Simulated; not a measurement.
# Ba3Cd2Sb4, PBE: a self-consistent calculation at fixed positions

Program: an electronic-structure code (development build), plane waves with its own PAW datasets. The cell is strained, with displaced atoms. It was generated, and needn't be a real material.

## Input

Lengths are in Å, energies in eV and positions fractional. Keys for the starting density, mixing and convergence are left out.

```yaml
crystal:
  lattice:
    - [0.064363, 4.800021, -0.111704]
    - [8.751101, -2.282094, -0.050032]
    - [2.945673, 0.201657, -7.080229]
  atoms:
    - { symbol: Ba, position: [0.207575, 0.331232, 0.38665] }
    - { symbol: Ba, position: [0.959309, 0.751677, 0.586895] }
    - { symbol: Ba, position: [0.994142, 0.032354, 0.993157] }
    - { symbol: Cd, position: [0.335567, 0.669376, 0.978236] }
    - { symbol: Cd, position: [0.584943, 0.294503, 0.020528] }
    - { symbol: Sb, position: [0.12187, 0.393012, 0.76026] }
    - { symbol: Sb, position: [0.880092, 0.609204, 0.19171] }
    - { symbol: Sb, position: [0.453655, 0.996104, 0.685635] }
    - { symbol: Sb, position: [0.506983, 0.020458, 0.307058] }
kpoints:
  mp_grid: { grid: [4, 3, 3], shift: [0.0, 0.0, 0.0] }
magnetization:
  spin_polarized: false
scf:
  occupations: { method: fermi_dirac }
  lower_state_search: "off"
hamiltonian:
  pseudopotentials: { kind: paw }
  xc: pbe
basis:
  ecutwfc: 420
```

## Result

- Free energy: -60299.4694 eV per cell, -6699.9410 eV per atom (its zero depends on the PAW datasets)
- Energy extrapolated to zero smearing: -60299.4394 eV per cell
- Valence electrons: 130
- k-points at the start of the run: 19
- Spin: not polarised

Electrons near each atom are the smooth valence density's integral over a sphere (radii in Å: Ba 1.40, Cd 1.40, Sb 1.40). The spheres may overlap, only waves up to 11 Å⁻¹ are summed, and the values aren't ionic charges.

| Atom | Electrons |
|---|---|
| Ba 1 | 7.42 |
| Ba 2 | 7.43 |
| Ba 3 | 7.49 |
| Cd 4 | 18.84 |
| Cd 5 | 18.81 |
| Sb 6 | 13.22 |
| Sb 7 | 13.26 |
| Sb 8 | 13.21 |
| Sb 9 | 13.30 |

Long-wave Fourier components of the smooth valence density, as its integral over the cell times exp(-iG·r), in electrons:

| h k l | d, Å | Re | Im |
|---|---|---|---|
| 0 1 0 | 8.069 | -4.12 | -3.55 |
| 0 0 1 | 7.039 | 27.3 | 0.08 |
| 0 1 1 | 6.797 | -16.1 | -0.33 |
| 1 0 0 | 4.605 | -15.1 | -12.9 |
| 1 -1 0 | 4.588 | -26.8 | -5.94 |
| 0 1 -1 | 4.497 | -19.1 | -2.08 |
| 0 2 1 | 4.310 | -35.8 | -13.2 |
| 1 0 1 | 4.164 | 6.82 | 4.59 |
| 0 2 0 | 4.034 | 1.27 | -4.80 |
| 1 -1 -1 | 3.969 | 14.8 | 1.08 |
| 0 1 2 | 3.826 | -0.10 | 2.46 |
| 1 -1 1 | 3.729 | -20.8 | -2.17 |
| 1 1 1 | 3.672 | 40.7 | 7.91 |
| 1 0 -1 | 3.603 | -25.9 | -2.87 |

This state isn't known to be the ground state.
